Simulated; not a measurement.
# GeBaAg2S4, BLYP: a self-consistent calculation at fixed positions

Program: an electronic-structure code (development build), plane waves with its own PAW datasets. The cell is a known structure type with other elements put in, at an estimated volume. It was generated, and needn't be a real material.

## Input

Lengths are in Å, energies in eV and positions fractional. Keys for the starting density, mixing and convergence are left out.

```yaml
crystal:
  lattice:
    - [-3.385171, 3.483494, 3.958319]
    - [3.385171, -3.483494, 3.958319]
    - [3.385171, 3.483494, -3.958319]
  atoms:
    - { symbol: Ge, position: [0.5, 0.5, 0.0] }
    - { symbol: Ba, position: [0.0, 0.0, 0.0] }
    - { symbol: Ag, position: [0.7092, 0.2092, 0.5] }
    - { symbol: Ag, position: [0.2908, 0.7908, 0.5] }
    - { symbol: S, position: [0.85125, 0.85325, 0.384] }
    - { symbol: S, position: [0.46925, 0.46725, 0.616] }
    - { symbol: S, position: [0.14875, 0.53275, 0.002] }
    - { symbol: S, position: [0.53075, 0.14675, 0.998] }
kpoints:
  mp_grid: { grid: [4, 4, 4], shift: [0.5, 0.5, 0.5] }
magnetization:
  spin_polarized: false
scf:
  occupations: { method: fermi_dirac, width: 0.0272 }
  lower_state_search: "off"
hamiltonian:
  pseudopotentials: { kind: paw }
  xc: blyp
basis:
  ecutwfc: 420
```

## Result

- Free energy: -29117.7955 eV per cell, -3639.7244 eV per atom (its zero depends on the PAW datasets)
- Energy extrapolated to zero smearing: -29117.7955 eV per cell
- Valence electrons: 86
- k-points at the start of the run: 17
- Spin: not polarised

Electrons near each atom are the smooth valence density's integral over a sphere (radii in Å: Ge 1.40, Ba 1.40, Ag 1.40, S 1.32). The spheres may overlap, only waves up to 11 Å⁻¹ are summed, and the values aren't ionic charges.

| Atom | Electrons |
|---|---|
| Ge 1 | 13.25 |
| Ba 2 | 7.34 |
| Ag 3 | 18.05 |
| Ag 4 | 18.05 |
| S 5 | 5.40 |
| S 6 | 5.40 |
| S 7 | 5.40 |
| S 8 | 5.40 |

Long-wave Fourier components of the smooth valence density, as the integral over the cell of the density times exp(-iG·r), in electrons:

| h k l | d, Å | Re | Im |
|---|---|---|---|
| 0 1 -1 | 5.230 | -17.3 | 0.00 |
| 1 0 0 | 5.230 | -17.3 | 0.00 |
| 1 0 -1 | 5.145 | -0.53 | 0.00 |
| 0 1 0 | 5.145 | -0.53 | 0.00 |
| 0 0 1 | 4.855 | -11.9 | 0.00 |
| 1 -1 0 | 4.855 | -11.9 | 0.00 |
| 1 1 -1 | 3.958 | -16.2 | 0.00 |
| 1 -1 1 | 3.483 | 32.7 | 0.00 |
| 1 -1 -1 | 3.385 | 32.1 | 0.00 |
| 1 1 -2 | 3.068 | 35.0 | 8.74 |
| 0 2 -1 | 3.068 | 35.0 | -8.74 |
| 1 1 0 | 3.068 | 35.0 | 8.74 |
| 2 0 -1 | 3.068 | 35.0 | -8.74 |
| 0 1 -2 | 2.885 | 1.43 | -5.43 |

This state isn't known to be the ground state.
